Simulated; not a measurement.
# Mn2O4, a composed functional: a self-consistent calculation at fixed positions

Program: an electronic-structure code (development build), plane waves with its own PAW datasets. The cell is a known structure type with other elements put in, at an estimated volume. It was generated, and needn't be a real material.

## Input

Lengths are in Å, energies in eV and positions fractional. Keys for the starting density, mixing and convergence are left out.

```yaml
crystal:
  lattice:
    - [2.32643, 4.65286, 2.32643]
    - [2.32643, 0.0, 2.32643]
    - [-2.32643, 0.0, 2.32643]
  atoms:
    - { symbol: Mn, position: [0.0, 0.0, 0.0], spin: 4.5 }
    - { symbol: Mn, position: [0.5, 0.0, 0.5], spin: 4.5 }
    - { symbol: O, position: [0.25, 0.25, 0.0], spin: 0.0 }
    - { symbol: O, position: [0.75, 0.25, 0.5], spin: 0.0 }
    - { symbol: O, position: [0.25, 0.75, 0.5], spin: 0.0 }
    - { symbol: O, position: [0.75, 0.75, 0.0], spin: 0.0 }
kpoints:
  mp_grid: { grid: [4, 7, 6], shift: [0.0, 0.0, 0.0] }
magnetization:
  spin_polarized: true
scf:
  occupations: { method: tetrahedron }
hamiltonian:
  pseudopotentials: { kind: paw }
  xc: { exchange: b88, correlation: vwn5 }
basis:
  ecutwfc: 420
```

## Result

- Free energy: -10167.6616 eV per cell, -1694.6103 eV per atom (its zero depends on the PAW datasets)
- Valence electrons: 54
- k-points at the start of the run: 60
- Spin: collinear
- Total spin moment of the cell: about 6.0 μB

Electrons near each atom are the smooth valence density's integral over a sphere (radii in Å: Mn 1.40, O 0.95). The spheres may overlap, only waves up to 11 Å⁻¹ are summed, and the values aren't ionic charges. The spin moments are the program's own, from other spheres that don't overlap.

| Atom | Electrons | Spin moment, μB |
|---|---|---|
| Mn 1 | 15.26 | 2.77 |
| Mn 2 | 15.26 | 2.77 |
| O 3 | 5.75 | -0.07 |
| O 4 | 5.75 | -0.07 |
| O 5 | 5.75 | -0.07 |
| O 6 | 5.75 | -0.07 |

Long-wave Fourier components of the smooth valence density, as its integral over the cell times exp(-iG·r), in electrons:

| h k l | d, Å | Re | Im |
|---|---|---|---|
| 0 1 0 | 2.686 | 19.2 | 0.00 |
| 1 0 1 | 2.686 | 19.2 | 0.00 |
| 1 0 -1 | 2.686 | 19.2 | 0.00 |
| 2 1 0 | 2.686 | 19.2 | 0.00 |
| 1 1 1 | 2.326 | 2.54 | 0.00 |
| 1 1 -1 | 2.326 | 2.54 | 0.00 |
| 2 0 0 | 2.326 | 2.54 | 0.00 |
| 0 0 2 | 1.645 | 20.8 | 0.00 |
| 1 -1 1 | 1.645 | 20.8 | 0.00 |
| 1 -1 -1 | 1.645 | 20.8 | 0.00 |
| 2 2 0 | 1.645 | 20.8 | 0.00 |
| 3 1 1 | 1.645 | 20.8 | 0.00 |
| 3 1 -1 | 1.645 | 20.8 | 0.00 |
| 0 1 2 | 1.403 | 9.26 | 0.00 |

This state isn't known to be the ground state.
